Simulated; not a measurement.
# B3LiCa4N5C, PBE: a self-consistent calculation at fixed positions

Program: an electronic-structure code (development build), plane waves with its own PAW datasets. The cell is a crystal's, with a point defect. It was generated, and needn't be a real material.

## Input

Lengths are in Å, energies in eV and positions fractional. Keys for the starting density, mixing and convergence are left out.

```yaml
crystal:
  lattice:
    - [-3.539939, 3.534614, 3.527258]
    - [3.540783, -3.550257, 3.543746]
    - [3.531065, 3.541383, -3.542902]
  atoms:
    - { symbol: B, position: [0.993366, 0.499546, 0.502552] }
    - { symbol: B, position: [0.498602, 0.006715, 0.50009] }
    - { symbol: B, position: [0.494369, 0.494036, 0.995578] }
    - { symbol: Li, position: [0.99873, 0.00186, 0.00039] }
    - { symbol: Ca, position: [0.496229, 0.496535, 0.503232] }
    - { symbol: Ca, position: [0.496144, 0.003089, 0.997895] }
    - { symbol: Ca, position: [0.998015, 0.0047, 0.495936] }
    - { symbol: Ca, position: [0.993673, 0.49534, 0.994908] }
    - { symbol: "N", position: [0.006627, 0.326229, 0.319108] }
    - { symbol: "N", position: [0.311545, 0.994789, 0.30581] }
    - { symbol: "N", position: [0.996404, 0.686747, 0.684272] }
    - { symbol: "N", position: [0.695499, 0.002833, 0.689535] }
    - { symbol: C, position: [0.317243, 0.318679, 0.002322] }
    - { symbol: "N", position: [0.693688, 0.687198, 6.1e-05] }
kpoints:
  mp_grid: { grid: [4, 4, 4], shift: [0.5, 0.0, 0.5] }
magnetization:
  spin_polarized: false
scf:
  occupations: { method: fermi_dirac }
  lower_state_search: "off"
hamiltonian:
  pseudopotentials: { kind: paw }
  xc: pbe
basis:
  ecutwfc: 420
```

## Result

- Free energy: -10121.9658 eV per cell, -722.9976 eV per atom (its zero depends on the PAW datasets)
- Energy extrapolated to zero smearing: -10121.8912 eV per cell
- Valence electrons: 81
- k-points at the start of the run: 32
- Spin: not polarised

Electrons near each atom are the smooth valence density's integral over a sphere (radii in Å: B 1.15, Li 1.40, Ca 1.40, N 1.02, C 1.06). The spheres may overlap, only waves up to 11 Å⁻¹ are summed, and the values aren't ionic charges.

| Atom | Electrons |
|---|---|
| B 1 | 4.75 |
| B 2 | 4.44 |
| B 3 | 4.43 |
| Li 4 | 3.24 |
| Ca 5 | 8.55 |
| Ca 6 | 8.54 |
| Ca 7 | 8.54 |
| Ca 8 | 8.57 |
| N 9 | 5.14 |
| N 10 | 5.14 |
| N 11 | 5.16 |
| N 12 | 5.05 |
| C 13 | 4.17 |
| N 14 | 5.04 |

Long-wave Fourier components of the smooth valence density, as its integral over the cell times exp(-iG·r), in electrons:

| h k l | d, Å | Re | Im |
|---|---|---|---|
| 0 1 -1 | 5.013 | 2.77 | 1.25 |
| 1 -1 0 | 5.008 | 1.41 | -0.39 |
| 0 1 0 | 5.001 | 2.28 | 0.17 |
| 1 0 -1 | 5.000 | 2.95 | 0.94 |
| 0 0 1 | 4.996 | 1.47 | 0.34 |
| 1 0 0 | 4.991 | 3.15 | 1.02 |
| 1 -1 1 | 3.538 | -9.56 | -0.69 |
| 1 -1 -1 | 3.536 | -9.21 | -0.81 |
| 1 1 -1 | 3.535 | -7.59 | -1.20 |
| 1 -2 1 | 2.895 | -9.56 | -1.86 |
| 0 2 -1 | 2.893 | -9.14 | -0.28 |
| 1 -2 0 | 2.892 | -9.25 | -1.00 |
| 1 1 -2 | 2.890 | -8.69 | -0.14 |
| 0 1 -2 | 2.890 | -9.47 | 0.10 |

This state isn't known to be the ground state.
